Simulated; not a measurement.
# IrSe, a composed functional: a self-consistent calculation at fixed positions

Program: an electronic-structure code (development build), plane waves with its own PAW datasets. The cell is a known structure type with other elements put in, then strained and with its atoms displaced. It was generated, and needn't be a real material.

## Input

Lengths are in Å, energies in eV and positions fractional. Keys for the starting density, mixing and convergence are left out.

```yaml
crystal:
  lattice:
    - [-0.012942, 2.810065, 2.833559]
    - [2.807622, 0.00732, 2.813298]
    - [2.762715, 2.744896, 0.052227]
  atoms:
    - { symbol: Ir, position: [0.956965, 0.01369, 0.992694] }
    - { symbol: Se, position: [0.471116, 0.45774, 0.558449] }
kpoints:
  mp_grid: { grid: [3, 3, 3], shift: [0, 0, 0] }
magnetization:
  spin_polarized: false
scf:
  occupations: { method: fermi_dirac, width: 0.0663 }
hamiltonian:
  pseudopotentials: { kind: paw }
  xc:
    exchange: hjs_pbesol
    correlation: pbesol
    exx: { coeff: 0.186, omega: 0.292 }
basis:
  ecutwfc: 420
```

## Result

The hybrid ran on the mesh above. Its free energy and density were then corrected to a 6×6×6 mesh, by adding the change that a PBEsol run showed between the two meshes.

- Free energy: -17259.1293 eV per cell, -8629.5647 eV per atom (its zero depends on the PAW datasets)
- Valence electrons: 33
- k-points at the start of the run: 14
- Spin: not polarised

Electrons near each atom are the smooth valence density's integral over a sphere (radii in Å: Ir 1.40, Se 1.40). The spheres may overlap, only waves up to 11 Å⁻¹ are summed, and the values aren't ionic charges.

| Atom | Electrons |
|---|---|
| Ir 1 | 15.64 |
| Se 2 | 14.86 |

Long-wave Fourier components of the smooth valence density, as its integral over the cell times exp(-iG·r), in electrons:

| h k l | d, Å | Re | Im |
|---|---|---|---|
| 1 0 0 | 3.257 | -0.82 | 0.84 |
| 1 1 1 | 3.236 | -0.87 | 1.57 |
| 0 1 0 | 3.225 | -0.29 | -3.93 |
| 0 0 1 | 3.156 | 0.03 | 4.54 |
| 1 1 0 | 2.796 | 18.3 | 6.10 |
| 0 1 1 | 2.791 | 19.3 | -1.40 |
| 1 0 1 | 2.773 | 18.7 | 1.02 |
| 2 1 1 | 1.995 | 12.5 | 4.78 |
| 1 -1 0 | 1.988 | 13.0 | 1.36 |
| 1 2 1 | 1.987 | 12.9 | 3.41 |
| 1 0 -1 | 1.964 | 11.9 | 5.20 |
| 1 1 2 | 1.947 | 12.5 | -0.63 |
| 0 1 -1 | 1.944 | 11.5 | 3.72 |
| 2 2 1 | 1.699 | -1.98 | -1.56 |

This state isn't known to be the ground state.
